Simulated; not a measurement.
# H3CrK, a composed functional: a self-consistent calculation at fixed positions

Program: an electronic-structure code (development build), plane waves with its own PAW datasets. The cell is a known structure type with other elements put in, at an estimated volume. It was generated, and needn't be a real material.

## Input

Lengths are in Å, energies in eV and positions fractional. Keys for the starting density, mixing and convergence are left out.

```yaml
crystal:
  lattice:
    - [3.91441954, 0.0, 0.0]
    - [0.0, 3.91441954, 0.0]
    - [0.0, 0.0, 3.91441954]
  atoms:
    - { symbol: H, position: [0.0, 0.5, 0.5] }
    - { symbol: H, position: [0.5, 0.0, 0.5] }
    - { symbol: H, position: [0.5, 0.5, 0.0] }
    - { symbol: Cr, position: [0.5, 0.5, 0.5], spin: 3.0 }
    - { symbol: K, position: [0.0, 0.0, 0.0] }
kpoints:
  mp_grid: { grid: [3, 3, 3], shift: [0, 0, 0] }
magnetization:
  spin_polarized: true
scf:
  occupations: { method: fermi_dirac }
hamiltonian:
  pseudopotentials: { kind: paw }
  xc:
    exchange: pbe
    correlation: pbe
    exx: { coeff: 0.469, omega: 0.173 }
basis:
  ecutwfc: 420
```

## Result

The hybrid ran on the mesh above. Its free energy and density were then corrected to a 5×5×5 mesh, by adding the change that a PBE run showed between the two meshes.

- Free energy: -4964.9409 eV per cell, -992.9882 eV per atom (its zero depends on the PAW datasets)
- Valence electrons: 26
- Spin: collinear
- Total spin moment of the cell: about 4.0 μB

Electrons near each atom are the smooth valence density's integral over a sphere (radii in Å: H 0.66, Cr 1.40, K 1.40). The spheres may overlap, only waves up to 11 Å⁻¹ are summed, and the values aren't ionic charges. The spin moments are the program's own, from other spheres that don't overlap.

| Atom | Electrons | Spin moment, μB |
|---|---|---|
| H 1 | 0.67 | -0.03 |
| H 2 | 0.67 | -0.01 |
| H 3 | 0.67 | -0.03 |
| Cr 4 | 13.01 | 3.06 |
| K 5 | 7.89 | 0.02 |

Long-wave Fourier components of the smooth valence density, as its integral over the cell times exp(-iG·r), in electrons:

| h k l | d, Å | Re | Im |
|---|---|---|---|
| 0 0 1 | 3.914 | -5.52 | 0.00 |
| 0 1 0 | 3.914 | -5.43 | 0.00 |
| 1 0 0 | 3.914 | -5.52 | 0.00 |
| 0 1 1 | 2.768 | 12.8 | 0.00 |
| 0 1 -1 | 2.768 | 12.8 | 0.00 |
| 1 0 1 | 2.768 | 12.8 | 0.00 |
| 1 0 -1 | 2.768 | 12.8 | 0.00 |
| 1 1 0 | 2.768 | 12.8 | 0.00 |
| 1 -1 0 | 2.768 | 12.8 | 0.00 |
| 1 1 1 | 2.260 | -2.19 | 0.00 |
| 1 1 -1 | 2.260 | -2.19 | 0.00 |
| 1 -1 1 | 2.260 | -2.19 | 0.00 |
| 1 -1 -1 | 2.260 | -2.19 | 0.00 |
| 0 0 2 | 1.957 | 10.8 | 0.00 |

A later search on this cell and these settings reached a state 10 meV per atom lower, so the state above isn't the ground state.
